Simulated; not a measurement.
# Nd2Fe2Si4, r2SCAN: a self-consistent calculation at fixed positions

Program: an electronic-structure code (development build), plane waves with its own PAW datasets. The cell is strained, with displaced atoms. It was generated, and needn't be a real material.

## Input

Lengths are in Å, energies in eV and positions fractional. Keys for the starting density, mixing and convergence are left out.

```yaml
crystal:
  lattice:
    - [4.138082, -0.005613, 0.019188]
    - [2.080686, -8.573517, -0.121911]
    - [-0.01883, -0.062203, -4.069224]
  atoms:
    - { symbol: Nd, position: [0.119682, 0.805536, 0.685725] }
    - { symbol: Nd, position: [0.87269, 0.210811, 0.171649] }
    - { symbol: Fe, position: [0.723555, 0.501463, 0.780409] }
    - { symbol: Fe, position: [0.268228, 0.491721, 0.265476] }
    - { symbol: Si, position: [0.414541, 0.075413, 0.779418] }
    - { symbol: Si, position: [0.551676, 0.898933, 0.285426] }
    - { symbol: Si, position: [0.290597, 0.36914, 0.73066] }
    - { symbol: Si, position: [0.646357, 0.639999, 0.238506] }
kpoints:
  mp_grid: { grid: [5, 2, 5], shift: [0.5, 0.5, 0.0] }
magnetization:
  spin_polarized: false
scf:
  occupations: { method: fermi_dirac }
  lower_state_search: standard
hamiltonian:
  pseudopotentials: { kind: paw }
  xc: r2scan
basis:
  ecutwfc: 500
```

## Result

- Free energy: -26215.5447 eV per cell, -3276.9431 eV per atom (its zero depends on the PAW datasets)
- Energy extrapolated to zero smearing: -26215.1708 eV per cell
- Valence electrons: 76
- k-points at the start of the run: 25
- Spin: not polarised

Electrons near each atom are the smooth valence density's integral over a sphere (radii in Å: Nd 1.40, Fe 1.40, Si 1.40). The spheres may overlap, only waves up to 11 Å⁻¹ are summed, and the values aren't ionic charges.

| Atom | Electrons |
|---|---|
| Nd 1 | 11.61 |
| Nd 2 | 11.56 |
| Fe 3 | 15.96 |
| Fe 4 | 15.99 |
| Si 5 | 3.45 |
| Si 6 | 3.63 |
| Si 7 | 3.81 |
| Si 8 | 3.83 |

Long-wave Fourier components of the smooth valence density, as the integral over the cell of the density times exp(-iG·r), in electrons:

| h k l | d, Å | Re | Im |
|---|---|---|---|
| 0 1 0 | 8.568 | -22.0 | -0.42 |
| 0 2 0 | 4.284 | 13.0 | 3.15 |
| 0 0 1 | 4.068 | 1.77 | 0.18 |
| 1 1 0 | 4.025 | 13.1 | -1.32 |
| 1 0 0 | 4.020 | 3.60 | -0.55 |
| 0 1 1 | 3.719 | -11.7 | -5.88 |
| 0 1 -1 | 3.632 | 8.99 | -7.90 |
| 1 2 0 | 3.356 | -4.24 | -0.14 |
| 1 -1 0 | 3.346 | -1.46 | 0.11 |
| 0 2 1 | 2.996 | -4.94 | -3.10 |
| 0 2 -1 | 2.906 | 5.39 | -4.58 |
| 1 0 -1 | 2.883 | 11.8 | 6.75 |
| 1 1 -1 | 2.864 | -14.1 | -6.90 |
| 1 1 1 | 2.858 | 15.5 | -4.84 |

This state isn't known to be the ground state. Spin polarisation was switched off, and a magnetic state may lie much lower.
